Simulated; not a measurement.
# Co6W2, LDA with spin-orbit coupling: a self-consistent calculation at fixed positions

Program: an electronic-structure code (development build), plane waves with its own PAW datasets. The cell is strained, with displaced atoms. It was generated, and needn't be a real material.

## Input

Lengths are in Å, energies in eV and positions fractional. Keys for the starting density, mixing and convergence are left out.

```yaml
crystal:
  lattice:
    - [2.719141, 4.323691, -0.027671]
    - [-2.548794, 4.225341, 0.060149]
    - [-0.070667, 0.015089, 4.148195]
  atoms:
    - { symbol: Co, position: [0.841221, 0.802473, 0.244768], spin: 3, spin_axis: [0.53236, 0.8465, -0.00542] }
    - { symbol: Co, position: [0.182018, 0.637332, 0.781101], spin: 3, spin_axis: [0.53236, 0.8465, -0.00542] }
    - { symbol: Co, position: [0.303435, 0.8616, 0.246625], spin: 3, spin_axis: [0.53236, 0.8465, -0.00542] }
    - { symbol: Co, position: [0.171263, 0.184082, 0.751185], spin: 3, spin_axis: [0.53236, 0.8465, -0.00542] }
    - { symbol: Co, position: [0.825508, 0.347215, 0.27046], spin: 3, spin_axis: [0.53236, 0.8465, -0.00542] }
    - { symbol: Co, position: [0.676784, 0.154666, 0.764327], spin: 3, spin_axis: [0.53236, 0.8465, -0.00542] }
    - { symbol: W, position: [0.328355, 0.307943, 0.251596], spin: 1, spin_axis: [0.53236, 0.8465, -0.00542] }
    - { symbol: W, position: [0.670126, 0.668276, 0.773878], spin: 1, spin_axis: [0.53236, 0.8465, -0.00542] }
kpoints:
  mp_grid: { grid: [4, 4, 4], shift: [0.5, 0.5, 0.5] }
magnetization:
  noncollinear: true
  spin_orbit: true
scf:
  occupations: { method: fermi_dirac }
hamiltonian:
  pseudopotentials: { kind: paw_fr }
  xc: lda
basis:
  ecutwfc: 420
```

## Result

- Free energy: -50685.0412 eV per cell, -6335.6302 eV per atom (its zero depends on the PAW datasets)
- Energy extrapolated to zero smearing: -50684.8904 eV per cell
- Valence electrons: 130
- k-points at the start of the run: 64
- Spin: spinor wavefunctions, with every site's spin moment under 0.01 μB

Electrons near each atom are the smooth valence density's integral over a sphere (radii in Å: Co 1.39, W 1.40). The spheres may overlap, only waves up to 11 Å⁻¹ are summed, and the values aren't ionic charges.

| Atom | Electrons |
|---|---|
| Co 1 | 17.34 |
| Co 2 | 17.32 |
| Co 3 | 17.31 |
| Co 4 | 17.44 |
| Co 5 | 17.32 |
| Co 6 | 17.26 |
| W 7 | 12.90 |
| W 8 | 12.81 |

Long-wave Fourier components of the smooth valence density, as its integral over the cell times exp(-iG·r), in electrons:

| h k l | d, Å | Re | Im |
|---|---|---|---|
| 1 0 0 | 4.561 | 6.61 | -1.66 |
| 0 1 0 | 4.405 | 1.82 | -1.99 |
| 1 1 0 | 4.272 | -2.34 | -0.51 |
| 0 0 1 | 4.146 | 4.52 | -0.32 |
| 1 0 -1 | 3.107 | -8.58 | 1.32 |
| 0 1 1 | 3.070 | 10.5 | 1.94 |
| 1 0 1 | 3.031 | 7.58 | -4.53 |
| 1 1 1 | 2.988 | -12.5 | 3.87 |
| 0 1 -1 | 2.971 | -11.0 | 5.66 |
| 1 1 -1 | 2.963 | 12.8 | 3.51 |
| 1 -1 0 | 2.631 | -9.97 | -3.69 |
| 2 1 0 | 2.546 | -10.8 | 0.20 |
| 1 2 0 | 2.465 | -10.3 | -1.79 |
| 2 0 0 | 2.280 | -43.6 | -0.45 |

This state isn't known to be the ground state.
